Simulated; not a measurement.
# Yb2Rb2S4, r2SCAN +U: a self-consistent calculation at fixed positions

Program: an electronic-structure code (development build), plane waves with its own PAW datasets. The cell is a crystal's, with a point defect. It was generated, and needn't be a real material. It carries a charge of -2 e.

## Input

Lengths are in Å, energies in eV and positions fractional. Keys for the starting density, mixing and convergence are left out.

```yaml
crystal:
  lattice:
    - [6.011056, 3.489315, -0.014424]
    - [-1.997449, 3.478514, -0.023569]
    - [2.012361, 1.116477, 7.585211]
  atoms:
    - { symbol: Yb, position: [0.009019, 0.498986, 0.501817] }
    - { symbol: Rb, position: [0.514161, 0.991813, 0.495495] }
    - { symbol: S, position: [0.286866, 0.498509, 0.688988] }
    - { symbol: S, position: [0.763594, 0.044365, 0.701821] }
    - { symbol: S, position: [0.235765, 0.022255, 0.309828] }
    - { symbol: S, position: [0.730828, 0.504112, 0.30437] }
    - { symbol: Yb, position: [0.980323, 0.986122, 0.007797] }
    - { symbol: Rb, position: [0.504648, 0.48966, 0.003992] }
kpoints:
  mp_grid: { grid: [3, 5, 3], shift: [0.5, 0.5, 0.5] }
magnetization:
  spin_polarized: false
scf:
  occupations: { method: fermi_dirac, width: 0.0248 }
hamiltonian:
  pseudopotentials: { kind: paw }
  xc: r2scan
  hubbard:
    projectors: all-electron-ortho-atomic
    sites: [{ species: Yb, l: f, u_eff: 3.49 }]
total_charge: -2
basis:
  ecutwfc: 500
```

## Result

- Free energy: -37784.6874 eV per cell, -4723.0859 eV per atom (its zero depends on the PAW datasets)
- Energy extrapolated to zero smearing: -37784.6874 eV per cell
- Valence electrons: 92
- k-points at the start of the run: 23
- Spin: not polarised

Electrons near each atom are the smooth valence density's integral over a sphere (radii in Å: Yb 1.40, Rb 1.40, S 1.32). The spheres may overlap, only waves up to 11 Å⁻¹ are summed, and the values aren't ionic charges.

| Atom | Electrons |
|---|---|
| Yb 1 | 22.25 |
| Rb 2 | 7.84 |
| S 3 | 5.43 |
| S 4 | 5.47 |
| S 5 | 5.48 |
| S 6 | 5.46 |
| Yb 7 | 22.01 |
| Rb 8 | 7.56 |

Eigenvalues of the Hubbard occupation matrices (for one spin):

- Yb 1 4f: 0.98 0.99 0.99 0.99 0.99 0.99 1.00
- Yb 7 4f: 1.00 1.00 1.00 1.00 1.00 1.00 1.00

Long-wave Fourier components of the smooth valence density, as the integral over the cell of the density times exp(-iG·r), in electrons:

| h k l | d, Å | Re | Im |
|---|---|---|---|
| 0 0 1 | 7.590 | -7.76 | -1.17 |
| 1 0 0 | 6.655 | 27.6 | 2.39 |
| 1 0 1 | 5.921 | 0.12 | 2.98 |
| 1 0 -1 | 4.413 | 0.09 | 4.48 |
| 0 1 0 | 4.011 | -0.24 | -0.15 |
| 1 0 2 | 3.802 | 26.6 | -0.65 |
| 0 0 2 | 3.795 | 35.8 | -2.00 |
| 0 1 -1 | 3.563 | 25.4 | 2.60 |
| 0 1 1 | 3.529 | 26.7 | 0.47 |
| 1 1 0 | 3.447 | 1.66 | 4.68 |
| 2 0 1 | 3.433 | 0.94 | 6.01 |
| 1 -1 0 | 3.423 | 1.38 | 1.98 |
| 2 0 0 | 3.328 | 31.5 | 1.85 |
| 1 -1 1 | 3.324 | 32.1 | -3.52 |

This state isn't known to be the ground state.
